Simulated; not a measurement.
# WC, a composed functional: a self-consistent calculation at fixed positions

Program: an electronic-structure code (development build), plane waves with its own PAW datasets. The cell matches entry 2100651 of the Crystallography Open Database, at 0.969 times its volume per atom.

## Input

Lengths are in Å, energies in eV and positions fractional. Keys for the starting density, mixing and convergence are left out.

```yaml
crystal:
  lattice:
    - [2.87368116, 0.0, 0.0]
    - [-1.43684058, 2.48867954, 0.0]
    - [0.0, 0.0, 2.79886014]
  atoms:
    - { symbol: W, position: [0.0, 0.0, 0.0], spin: 1.0 }
    - { symbol: C, position: [0.6667, 0.3333, 0.5] }
kpoints:
  mp_grid: { grid: [4, 4, 4], shift: [0, 0, 0] }
magnetization:
  spin_polarized: true
scf:
  occupations: { method: fermi_dirac, width: 0.0583 }
hamiltonian:
  pseudopotentials: { kind: paw }
  xc:
    exchange: pbe
    correlation: pbe
    exx: [{ coeff: 0.36, omega: 0.798 }, { coeff: 0.121 }]
basis:
  ecutwfc: 420
```

## Result

The hybrid ran on the mesh above. Its free energy and density were then corrected to a 7×7×6 mesh, by adding the change that a PBE run showed between the two meshes.

- Free energy: -10636.2295 eV per cell, -5318.1148 eV per atom (its zero depends on the PAW datasets)
- Valence electrons: 18
- k-points at the start of the run: 21
- Spin: collinear
- Total spin moment of the cell: about 0.0 μB

Electrons near each atom are the smooth valence density's integral over a sphere (radii in Å: W 1.40, C 1.06). The spheres may overlap, only waves up to 11 Å⁻¹ are summed, and the values aren't ionic charges. The spin moments are the program's own, from other spheres that don't overlap.

| Atom | Electrons | Spin moment, μB |
|---|---|---|
| W 1 | 13.12 | -0.02 |
| C 2 | 4.19 | 0.00 |

Long-wave Fourier components of the smooth valence density, as its integral over the cell times exp(-iG·r), in electrons:

| h k l | d, Å | Re | Im |
|---|---|---|---|
| 0 0 1 | 2.799 | 4.51 | 0.00 |
| 1 -1 0 | 2.489 | 4.74 | -1.59 |
| 0 1 0 | 2.489 | 4.74 | -1.59 |
| 1 0 0 | 2.489 | 4.74 | 1.59 |
| 1 -1 1 | 1.860 | 3.77 | 0.89 |
| 1 -1 -1 | 1.860 | 3.77 | 0.89 |
| 0 1 1 | 1.860 | 3.77 | 0.89 |
| 0 1 -1 | 1.860 | 3.77 | 0.89 |
| 1 0 1 | 1.860 | 3.77 | -0.89 |
| 1 0 -1 | 1.860 | 3.77 | -0.89 |
| 1 -2 0 | 1.437 | 1.93 | 0.00 |
| 2 -1 0 | 1.437 | 1.93 | 0.00 |
| 1 1 0 | 1.437 | 1.95 | 0.00 |
| 0 0 2 | 1.399 | 1.74 | 0.00 |

This state isn't known to be the ground state.
